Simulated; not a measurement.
# Ni2Ga4Ho2, PBE: a self-consistent calculation at fixed positions

Program: an electronic-structure code (development build), plane waves with its own PAW datasets. The cell is disordered. It was generated, and needn't be a real material.

## Input

Lengths are in Å, energies in eV and positions fractional. Keys for the starting density, mixing and convergence are left out.

```yaml
crystal:
  lattice:
    - [4.990972, -0.283904, 0.461112]
    - [0.850864, 6.255445, -1.258581]
    - [-0.356861, -0.363334, 4.959199]
  atoms:
    - { symbol: Ni, position: [0.466862, 0.264596, 0.473108] }
    - { symbol: Ni, position: [0.454033, 0.273985, 0.978526] }
    - { symbol: Ga, position: [0.155229, 0.548539, 0.311608] }
    - { symbol: Ho, position: [0.636515, 0.862183, 0.062079] }
    - { symbol: Ho, position: [0.950897, 0.384812, 0.763494] }
    - { symbol: Ga, position: [0.109761, 0.879122, 0.702885] }
    - { symbol: Ga, position: [0.60275, 0.630461, 0.48117] }
    - { symbol: Ga, position: [0.059859, 0.153774, 0.184481] }
kpoints:
  mp_grid: { grid: [4, 3, 4], shift: [0.5, 0.5, 0.0] }
magnetization:
  spin_polarized: false
scf:
  occupations: { method: fermi_dirac }
  lower_state_search: "off"
hamiltonian:
  pseudopotentials: { kind: paw }
  xc: pbe
basis:
  ecutwfc: 420
```

## Result

- Free energy: -49446.4657 eV per cell, -6180.8082 eV per atom (its zero depends on the PAW datasets)
- Energy extrapolated to zero smearing: -49445.7674 eV per cell
- Valence electrons: 130
- k-points at the start of the run: 24
- Spin: not polarised

Electrons near each atom are the smooth valence density's integral over a sphere (radii in Å: Ni 1.38, Ga 1.40, Ho 1.40). The spheres may overlap, only waves up to 11 Å⁻¹ are summed, and the values aren't ionic charges.

| Atom | Electrons |
|---|---|
| Ni 1 | 17.64 |
| Ni 2 | 17.59 |
| Ga 3 | 12.32 |
| Ho 4 | 18.97 |
| Ho 5 | 19.02 |
| Ga 6 | 11.96 |
| Ga 7 | 12.15 |
| Ga 8 | 12.25 |

Long-wave Fourier components of the smooth valence density, as its integral over the cell times exp(-iG·r), in electrons:

| h k l | d, Å | Re | Im |
|---|---|---|---|
| 0 1 0 | 6.175 | -9.96 | -20.9 |
| 1 0 0 | 5.007 | -9.72 | -3.15 |
| 0 0 1 | 4.789 | 3.46 | -0.98 |
| 0 1 -1 | 4.423 | 15.3 | 0.52 |
| 1 1 0 | 4.025 | -17.3 | 6.69 |
| 1 -1 0 | 3.766 | 10.7 | -2.56 |
| 1 0 1 | 3.536 | -4.82 | 20.4 |
| 1 0 -1 | 3.390 | 3.89 | -5.71 |
| 0 1 1 | 3.361 | 20.4 | -7.36 |
| 1 1 -1 | 3.331 | -27.2 | -6.61 |
| 1 -1 1 | 3.299 | 17.8 | 1.18 |
| 0 2 0 | 3.088 | -23.1 | 20.1 |
| 0 2 -1 | 3.001 | 25.6 | 20.4 |
| 1 1 1 | 2.880 | -4.80 | 8.04 |

This state isn't known to be the ground state.
